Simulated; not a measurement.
# Cu6Ge6Zr, a composed functional: a self-consistent calculation at fixed positions

Program: an electronic-structure code (development build), plane waves with its own PAW datasets. The cell is a known structure type with other elements put in, at an estimated volume. It was generated, and needn't be a real material.

## Input

Lengths are in Å, energies in eV and positions fractional. Keys for the starting density, mixing and convergence are left out.

```yaml
crystal:
  lattice:
    - [2.53387397, 4.38879603, 0.0]
    - [-2.53387397, 4.38879603, 0.0]
    - [0.0, 0.0, 7.98697608]
  atoms:
    - { symbol: Cu, position: [0.5, 0.5, 0.252] }
    - { symbol: Cu, position: [0.5, 0.0, 0.252] }
    - { symbol: Cu, position: [0.0, 0.5, 0.252] }
    - { symbol: Cu, position: [0.0, 0.5, 0.748] }
    - { symbol: Cu, position: [0.5, 0.0, 0.748] }
    - { symbol: Cu, position: [0.5, 0.5, 0.748] }
    - { symbol: Ge, position: [0.3333, 0.3334, 0.5] }
    - { symbol: Ge, position: [0.6666, 0.6667, 0.5] }
    - { symbol: Zr, position: [0.0, 0.0, 0.5] }
    - { symbol: Ge, position: [0.0, 0.0, 0.163] }
    - { symbol: Ge, position: [0.0, 0.0, 0.837] }
    - { symbol: Ge, position: [0.3333, 0.3334, 0.0] }
    - { symbol: Ge, position: [0.6666, 0.6667, 0.0] }
kpoints:
  mp_grid: { grid: [4, 4, 3], shift: [0.0, 0.0, 0.0] }
magnetization:
  spin_polarized: false
scf:
  occupations: { method: fermi_dirac }
  lower_state_search: "off"
hamiltonian:
  pseudopotentials: { kind: paw }
  xc:
    exchange: { pbe: { weight: 1.0, kappa: 0.66, mu: 0.1786 } }
    correlation: { pbe: { weight: 1.0, beta: 0.0356 } }
basis:
  ecutwfc: 420
```

## Result

- Free energy: -69558.9171 eV per cell, -5350.6859 eV per atom (its zero depends on the PAW datasets)
- Energy extrapolated to zero smearing: -69558.8487 eV per cell
- Valence electrons: 210
- k-points at the start of the run: 14
- Spin: not polarised

Electrons near each atom are the smooth valence density's integral over a sphere (radii in Å: Cu 1.40, Ge 1.40, Zr 1.40). The spheres may overlap, only waves up to 11 Å⁻¹ are summed, and the values aren't ionic charges.

| Atom | Electrons |
|---|---|
| Cu 1 | 19.09 |
| Cu 2 | 19.09 |
| Cu 3 | 19.09 |
| Cu 4 | 19.09 |
| Cu 5 | 19.09 |
| Cu 6 | 19.09 |
| Ge 7 | 13.41 |
| Ge 8 | 13.41 |
| Zr 9 | 10.16 |
| Ge 10 | 13.12 |
| Ge 11 | 13.12 |
| Ge 12 | 13.26 |
| Ge 13 | 13.26 |

Long-wave Fourier components of the smooth valence density, as its integral over the cell times exp(-iG·r), in electrons:

| h k l | d, Å | Re | Im |
|---|---|---|---|
| 0 0 1 | 7.987 | 1.50 | 0.00 |
| 0 1 0 | 4.389 | -24.9 | 0.01 |
| 1 0 0 | 4.389 | -24.9 | -0.01 |
| 1 1 0 | 4.389 | -24.8 | 0.00 |
| 0 0 2 | 3.994 | -55.0 | 0.00 |
| 0 1 1 | 3.846 | 4.19 | 0.00 |
| 0 1 -1 | 3.846 | 4.19 | 0.00 |
| 1 0 1 | 3.846 | 4.19 | 0.00 |
| 1 0 -1 | 3.846 | 4.19 | 0.00 |
| 1 1 1 | 3.846 | 4.19 | 0.00 |
| 1 1 -1 | 3.846 | 4.19 | 0.00 |
| 0 1 2 | 2.954 | 6.72 | 0.01 |
| 0 1 -2 | 2.954 | 6.72 | 0.01 |
| 1 0 2 | 2.954 | 6.72 | -0.01 |

This state isn't known to be the ground state.
